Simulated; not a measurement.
# Co4Nd2Ru2, PBE: a self-consistent calculation at fixed positions

Program: an electronic-structure code (development build), plane waves with its own PAW datasets. The cell is a known structure type with other elements put in, at an estimated volume. It was generated, and needn't be a real material.

## Input

Lengths are in Å, energies in eV and positions fractional. Keys for the starting density, mixing and convergence are left out.

```yaml
crystal:
  lattice:
    - [4.293163, 0.0, 0.0]
    - [0.0, 3.892038, 0.0]
    - [-1.679895, 0.0, 7.75016]
  atoms:
    - { symbol: Co, position: [0.03642, 0.25, 0.09074] }
    - { symbol: Co, position: [0.96358, 0.75, 0.90926] }
    - { symbol: Co, position: [0.66571, 0.25, 0.49133] }
    - { symbol: Co, position: [0.33429, 0.75, 0.50867] }
    - { symbol: Nd, position: [0.41301, 0.25, 0.79904] }
    - { symbol: Nd, position: [0.58699, 0.75, 0.20096] }
    - { symbol: Ru, position: [0.11787, 0.25, 0.38695] }
    - { symbol: Ru, position: [0.88213, 0.75, 0.61305] }
kpoints:
  mp_grid: { grid: [4, 5, 3], shift: [0.5, 0.5, 0.5] }
magnetization:
  spin_polarized: false
scf:
  occupations: { method: fermi_dirac }
  lower_state_search: "off"
hamiltonian:
  pseudopotentials: { kind: paw }
  xc: pbe
basis:
  ecutwfc: 420
```

## Result

- Free energy: -46920.2239 eV per cell, -5865.0280 eV per atom (its zero depends on the PAW datasets)
- Energy extrapolated to zero smearing: -46919.5776 eV per cell
- Valence electrons: 128
- k-points at the start of the run: 18
- Spin: not polarised

Electrons near each atom are the smooth valence density's integral over a sphere (radii in Å: Co 1.39, Nd 1.40, Ru 1.40). The spheres may overlap, only waves up to 11 Å⁻¹ are summed, and the values aren't ionic charges.

| Atom | Electrons |
|---|---|
| Co 1 | 16.85 |
| Co 2 | 16.85 |
| Co 3 | 17.64 |
| Co 4 | 17.64 |
| Nd 5 | 11.60 |
| Nd 6 | 11.60 |
| Ru 7 | 15.57 |
| Ru 8 | 15.57 |

Long-wave Fourier components of the smooth valence density, as its integral over the cell times exp(-iG·r), in electrons:

| h k l | d, Å | Re | Im |
|---|---|---|---|
| 0 0 1 | 7.750 | -20.0 | 0.00 |
| 1 0 0 | 4.196 | 15.9 | 0.00 |
| 1 0 -1 | 4.068 | 23.8 | 0.00 |
| 0 0 2 | 3.875 | 29.1 | 0.00 |
| 0 1 1 | 3.478 | -15.4 | 0.00 |
| 0 1 -1 | 3.478 | 15.4 | 0.00 |
| 1 0 1 | 3.400 | 15.7 | 0.00 |
| 1 0 -2 | 3.205 | -0.40 | 0.00 |
| 1 1 0 | 2.853 | -3.07 | 0.00 |
| 1 -1 0 | 2.853 | 3.07 | 0.00 |
| 1 1 -1 | 2.812 | 12.3 | 0.00 |
| 1 -1 -1 | 2.812 | -12.3 | 0.00 |
| 0 1 2 | 2.746 | 4.92 | 0.00 |
| 0 1 -2 | 2.746 | -4.92 | 0.00 |

This state isn't known to be the ground state.
